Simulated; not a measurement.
# FeTaSr2O6, r2SCAN: a self-consistent calculation at fixed positions

Program: an electronic-structure code (development build), plane waves with its own PAW datasets. The cell is a known structure type with other elements put in, at an estimated volume. It was generated, and needn't be a real material.

## Input

Lengths are in Å, energies in eV and positions fractional. Keys for the starting density, mixing and convergence are left out.

```yaml
crystal:
  lattice:
    - [0.0, 3.96785736, 3.96785736]
    - [3.96785736, 0.0, 3.96785736]
    - [3.96785736, 3.96785736, 0.0]
  atoms:
    - { symbol: Fe, position: [0.0, 0.0, 0.0], spin: 5.0 }
    - { symbol: Ta, position: [0.5, 0.5, 0.5] }
    - { symbol: Sr, position: [0.25, 0.25, 0.25] }
    - { symbol: Sr, position: [0.75, 0.75, 0.75] }
    - { symbol: O, position: [0.750765063, 0.249234937, 0.249234937] }
    - { symbol: O, position: [0.249234937, 0.750765063, 0.750765063] }
    - { symbol: O, position: [0.249234937, 0.750765063, 0.249234937] }
    - { symbol: O, position: [0.750765063, 0.249234937, 0.750765063] }
    - { symbol: O, position: [0.249234937, 0.249234937, 0.750765063] }
    - { symbol: O, position: [0.750765063, 0.750765063, 0.249234937] }
kpoints:
  mp_grid: { grid: [4, 4, 4], shift: [0.0, 0.0, 0.0] }
magnetization:
  spin_polarized: true
scf:
  occupations: { method: fermi_dirac }
hamiltonian:
  pseudopotentials: { kind: paw }
  xc: r2scan
basis:
  ecutwfc: 500
```

## Result

- Free energy: -24965.6292 eV per cell, -2496.5629 eV per atom (its zero depends on the PAW datasets)
- Energy extrapolated to zero smearing: -24965.6282 eV per cell
- Valence electrons: 85
- k-points at the start of the run: 8
- Spin: collinear
- Total spin moment of the cell: about 5.0 μB

Electrons near each atom are the smooth valence density's integral over a sphere (radii in Å: Fe 1.40, Ta 1.40, Sr 1.40, O 0.95). The spheres may overlap, only waves up to 11 Å⁻¹ are summed, and the values aren't ionic charges. The spin moments are the program's own, from other spheres that don't overlap.

| Atom | Electrons | Spin moment, μB |
|---|---|---|
| Fe 1 | 16.05 | 3.93 |
| Ta 2 | 11.92 | 0.03 |
| Sr 3 | 8.02 | 0.00 |
| Sr 4 | 8.02 | 0.00 |
| O 5 | 5.79 | 0.11 |
| O 6 | 5.79 | 0.11 |
| O 7 | 5.79 | 0.11 |
| O 8 | 5.79 | 0.11 |
| O 9 | 5.79 | 0.11 |
| O 10 | 5.79 | 0.11 |

Long-wave Fourier components of the smooth valence density, as the integral over the cell of the density times exp(-iG·r), in electrons:

| h k l | d, Å | Re | Im |
|---|---|---|---|
| 0 1 0 | 4.582 | 4.32 | 0.00 |
| 1 0 0 | 4.582 | 4.32 | 0.00 |
| 0 0 1 | 4.582 | 4.32 | 0.00 |
| 1 1 1 | 4.582 | 4.32 | 0.00 |
| 1 1 0 | 3.968 | 19.2 | 0.00 |
| 0 1 1 | 3.968 | 19.2 | 0.00 |
| 1 0 1 | 3.968 | 19.2 | 0.00 |
| 1 -1 0 | 2.806 | 16.5 | 0.00 |
| 0 1 -1 | 2.806 | 16.5 | 0.00 |
| 1 0 -1 | 2.806 | 16.5 | 0.00 |
| 1 2 1 | 2.806 | 16.5 | 0.00 |
| 2 1 1 | 2.806 | 16.5 | 0.00 |
| 1 1 2 | 2.806 | 16.5 | 0.00 |
| 2 2 1 | 2.393 | 4.88 | 0.00 |

This state isn't known to be the ground state.
